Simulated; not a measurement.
# Pt4Ge8, PBE with spin-orbit coupling: a self-consistent calculation at fixed positions

Program: an electronic-structure code (development build), plane waves with its own PAW datasets. The cell is a known structure type with other elements put in, at an estimated volume. It was generated, and needn't be a real material.

## Input

Lengths are in Å, energies in eV and positions fractional. Keys for the starting density, mixing and convergence are left out.

```yaml
crystal:
  lattice:
    - [5.786052, 0.0, 0.0]
    - [0.0, 5.786052, 0.0]
    - [0.0, 0.0, 5.786052]
  atoms:
    - { symbol: Pt, position: [0.0, 0.0, 0.0] }
    - { symbol: Pt, position: [0.5, 0.0, 0.5] }
    - { symbol: Pt, position: [0.5, 0.5, 0.0] }
    - { symbol: Pt, position: [0.0, 0.5, 0.5] }
    - { symbol: Ge, position: [0.38, 0.38, 0.38] }
    - { symbol: Ge, position: [0.12, 0.62, 0.88] }
    - { symbol: Ge, position: [0.88, 0.12, 0.62] }
    - { symbol: Ge, position: [0.62, 0.88, 0.12] }
    - { symbol: Ge, position: [0.62, 0.62, 0.62] }
    - { symbol: Ge, position: [0.88, 0.38, 0.12] }
    - { symbol: Ge, position: [0.12, 0.88, 0.38] }
    - { symbol: Ge, position: [0.38, 0.12, 0.88] }
kpoints:
  mp_grid: { grid: [3, 3, 3], shift: [0.0, 0.0, 0.0] }
magnetization:
  noncollinear: true
  spin_orbit: true
scf:
  occupations: { method: fermi_dirac }
hamiltonian:
  pseudopotentials: { kind: paw_fr }
  xc: pbe
basis:
  ecutwfc: 420
```

## Result

- Free energy: -84591.7687 eV per cell, -7049.3141 eV per atom (its zero depends on the PAW datasets)
- Energy extrapolated to zero smearing: -84591.6931 eV per cell
- Valence electrons: 184
- k-points at the start of the run: 4
- Spin: spinor wavefunctions, with every site's spin moment under 0.01 μB

Electrons near each atom are the smooth valence density's integral over a sphere (radii in Å: Pt 1.40, Ge 1.40). The spheres may overlap, only waves up to 11 Å⁻¹ are summed, and the values aren't ionic charges.

| Atom | Electrons |
|---|---|
| Pt 1 | 17.50 |
| Pt 2 | 17.50 |
| Pt 3 | 17.50 |
| Pt 4 | 17.50 |
| Ge 5 | 13.42 |
| Ge 6 | 13.42 |
| Ge 7 | 13.42 |
| Ge 8 | 13.42 |
| Ge 9 | 13.42 |
| Ge 10 | 13.42 |
| Ge 11 | 13.42 |
| Ge 12 | 13.42 |

Long-wave Fourier components of the smooth valence density, as its integral over the cell times exp(-iG·r), in electrons:

| h k l | d, Å | Re | Im |
|---|---|---|---|
| 1 1 1 | 3.341 | 15.8 | 0.00 |
| 1 1 -1 | 3.341 | 15.8 | 0.00 |
| 1 -1 1 | 3.341 | 15.8 | 0.00 |
| 1 -1 -1 | 3.341 | 15.8 | 0.00 |
| 0 0 2 | 2.893 | 46.8 | 0.00 |
| 0 2 0 | 2.893 | 46.8 | 0.00 |
| 2 0 0 | 2.893 | 46.8 | 0.00 |
| 0 2 1 | 2.588 | 48.1 | 0.00 |
| 0 2 -1 | 2.588 | -48.1 | 0.00 |
| 1 0 2 | 2.588 | 48.1 | 0.00 |
| 1 0 -2 | 2.588 | -48.1 | 0.00 |
| 2 1 0 | 2.588 | 48.1 | 0.00 |
| 2 -1 0 | 2.588 | -48.1 | 0.00 |
| 1 1 2 | 2.362 | -32.9 | 0.00 |

This state isn't known to be the ground state.
